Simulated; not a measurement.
# Eu2Ge2Cd2Se8, r2SCAN: a self-consistent calculation at fixed positions

Program: an electronic-structure code (development build), plane waves with its own PAW datasets. The cell is a known structure type with other elements put in, at an estimated volume. It was generated, and needn't be a real material.

## Input

Lengths are in Å, energies in eV and positions fractional. Keys for the starting density, mixing and convergence are left out.

```yaml
crystal:
  lattice:
    - [-10.689565, 0.0, 0.0]
    - [0.0, -5.29775, 3.348144]
    - [0.0, 5.29775, 3.348144]
  atoms:
    - { symbol: Eu, position: [0.0, 0.0, 0.0] }
    - { symbol: Eu, position: [0.5, 0.0, 0.0] }
    - { symbol: Ge, position: [0.75, 0.72854, 0.29418] }
    - { symbol: Ge, position: [0.25, 0.29418, 0.72854] }
    - { symbol: Cd, position: [0.75, 0.38368, 0.72398] }
    - { symbol: Cd, position: [0.25, 0.72398, 0.38368] }
    - { symbol: Se, position: [0.92186, 0.52966, 0.07354] }
    - { symbol: Se, position: [0.07814, 0.07354, 0.52966] }
    - { symbol: Se, position: [0.57814, 0.52966, 0.07354] }
    - { symbol: Se, position: [0.42186, 0.07354, 0.52966] }
    - { symbol: Se, position: [0.75, 0.09744, 0.28736] }
    - { symbol: Se, position: [0.25, 0.28736, 0.09744] }
    - { symbol: Se, position: [0.75, 0.80899, 0.68521] }
    - { symbol: Se, position: [0.25, 0.68521, 0.80899] }
kpoints:
  mp_grid: { grid: [2, 3, 3], shift: [0.5, 0.5, 0.5] }
magnetization:
  spin_polarized: false
scf:
  occupations: { method: fermi_dirac }
  lower_state_search: standard
hamiltonian:
  pseudopotentials: { kind: paw }
  xc: r2scan
basis:
  ecutwfc: 500
```

## Result

- Free energy: -86526.3990 eV per cell, -6180.4571 eV per atom (its zero depends on the PAW datasets)
- Energy extrapolated to zero smearing: -86526.2389 eV per cell
- Valence electrons: 230
- k-points at the start of the run: 9 (the crystal's symmetry wasn't imposed)
- Spin: not polarised

Electrons near each atom are the smooth valence density's integral over a sphere (radii in Å: Eu 1.40, Ge 1.40, Cd 1.40, Se 1.40). The spheres may overlap, only waves up to 11 Å⁻¹ are summed, and the values aren't ionic charges.

| Atom | Electrons |
|---|---|
| Eu 1 | 14.68 |
| Eu 2 | 14.68 |
| Ge 3 | 13.30 |
| Ge 4 | 13.30 |
| Cd 5 | 18.70 |
| Cd 6 | 18.70 |
| Se 7 | 15.11 |
| Se 8 | 15.11 |
| Se 9 | 15.11 |
| Se 10 | 15.11 |
| Se 11 | 15.18 |
| Se 12 | 15.18 |
| Se 13 | 15.12 |
| Se 14 | 15.12 |

Long-wave Fourier components of the smooth valence density, as its integral over the cell times exp(-iG·r), in electrons:

| h k l | d, Å | Re | Im |
|---|---|---|---|
| 0 0 1 | 5.661 | 12.3 | 2.85 |
| 0 1 0 | 5.661 | 12.3 | 2.85 |
| 2 0 0 | 5.345 | -56.3 | -0.01 |
| 0 1 -1 | 5.298 | -37.1 | 0.00 |
| 1 0 1 | 5.003 | 8.87 | 7.71 |
| 1 0 -1 | 5.003 | -8.87 | 7.73 |
| 1 1 0 | 5.003 | -8.87 | -7.71 |
| 1 -1 0 | 5.003 | 8.87 | -7.73 |
| 1 1 -1 | 4.747 | -18.0 | 0.00 |
| 1 -1 1 | 4.747 | 18.0 | 0.00 |
| 2 0 1 | 3.886 | 33.6 | -12.8 |
| 2 0 -1 | 3.886 | 33.6 | 12.7 |
| 2 1 0 | 3.886 | 33.6 | -12.8 |
| 2 -1 0 | 3.886 | 33.6 | 12.7 |

This state isn't known to be the ground state.
